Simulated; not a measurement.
# Ge6W6Ce2, PBE: a self-consistent calculation at fixed positions

Program: an electronic-structure code (development build), plane waves with its own PAW datasets. The cell is a known structure type with other elements put in, at an estimated volume. It was generated, and needn't be a real material.

## Input

Lengths are in Å, energies in eV and positions fractional. Keys for the starting density, mixing and convergence are left out.

```yaml
crystal:
  lattice:
    - [0.0, 4.295912, 0.0]
    - [4.295912, 0.0, 0.0]
    - [2.147956, 2.147956, -13.279513]
  atoms:
    - { symbol: Ge, position: [0.0, 0.0, 0.0] }
    - { symbol: W, position: [0.5553, 0.0553, 0.8894] }
    - { symbol: W, position: [0.0553, 0.5553, 0.8894] }
    - { symbol: W, position: [0.4447, 0.9447, 0.1106] }
    - { symbol: W, position: [0.9447, 0.4447, 0.1106] }
    - { symbol: Ge, position: [0.75, 0.25, 0.5] }
    - { symbol: Ge, position: [0.25, 0.75, 0.5] }
    - { symbol: Ge, position: [0.1063, 0.1063, 0.7874] }
    - { symbol: Ge, position: [0.8937, 0.8937, 0.2126] }
    - { symbol: W, position: [0.1999, 0.1999, 0.6002] }
    - { symbol: W, position: [0.8001, 0.8001, 0.3998] }
    - { symbol: Ce, position: [0.3465, 0.3465, 0.307] }
    - { symbol: Ce, position: [0.6535, 0.6535, 0.693] }
    - { symbol: Ge, position: [0.5, 0.5, 0.0] }
kpoints:
  mp_grid: { grid: [4, 4, 2], shift: [0.5, 0.5, 0.0] }
magnetization:
  spin_polarized: false
scf:
  occupations: { method: fermi_dirac, width: 0.017 }
  lower_state_search: "off"
hamiltonian:
  pseudopotentials: { kind: paw }
  xc: pbe
basis:
  ecutwfc: 420
```

## Result

- Free energy: -101225.0302 eV per cell, -7230.3593 eV per atom (its zero depends on the PAW datasets)
- Energy extrapolated to zero smearing: -101225.0192 eV per cell
- Valence electrons: 192
- k-points at the start of the run: 12
- Spin: not polarised

Electrons near each atom are the smooth valence density's integral over a sphere (radii in Å: Ge 1.40, W 1.40, Ce 1.40). The spheres may overlap, only waves up to 11 Å⁻¹ are summed, and the values aren't ionic charges.

| Atom | Electrons |
|---|---|
| Ge 1 | 13.82 |
| W 2 | 12.72 |
| W 3 | 12.72 |
| W 4 | 12.72 |
| W 5 | 12.72 |
| Ge 6 | 13.45 |
| Ge 7 | 13.45 |
| Ge 8 | 13.61 |
| Ge 9 | 13.61 |
| W 10 | 12.71 |
| W 11 | 12.71 |
| Ce 12 | 9.35 |
| Ce 13 | 9.35 |
| Ge 14 | 13.73 |

Long-wave Fourier components of the smooth valence density, as its integral over the cell times exp(-iG·r), in electrons:

| h k l | d, Å | Re | Im |
|---|---|---|---|
| 0 0 1 | 13.280 | 18.1 | 0.00 |
| 0 0 2 | 6.640 | 29.9 | 0.00 |
| 0 0 3 | 4.426 | -15.6 | 0.00 |
| 0 1 0 | 4.241 | 15.9 | 0.00 |
| 0 1 1 | 4.241 | 15.9 | 0.00 |
| 1 0 0 | 4.241 | 15.9 | 0.00 |
| 1 0 1 | 4.241 | 15.9 | 0.00 |
| 0 1 2 | 3.865 | -11.8 | 0.00 |
| 0 1 -1 | 3.865 | -11.8 | 0.00 |
| 1 0 2 | 3.865 | -11.8 | 0.00 |
| 1 0 -1 | 3.865 | -11.8 | 0.00 |
| 0 1 3 | 3.340 | -4.76 | 0.00 |
| 0 1 -2 | 3.340 | -4.76 | 0.00 |
| 1 0 3 | 3.340 | -4.76 | 0.00 |

This state isn't known to be the ground state.
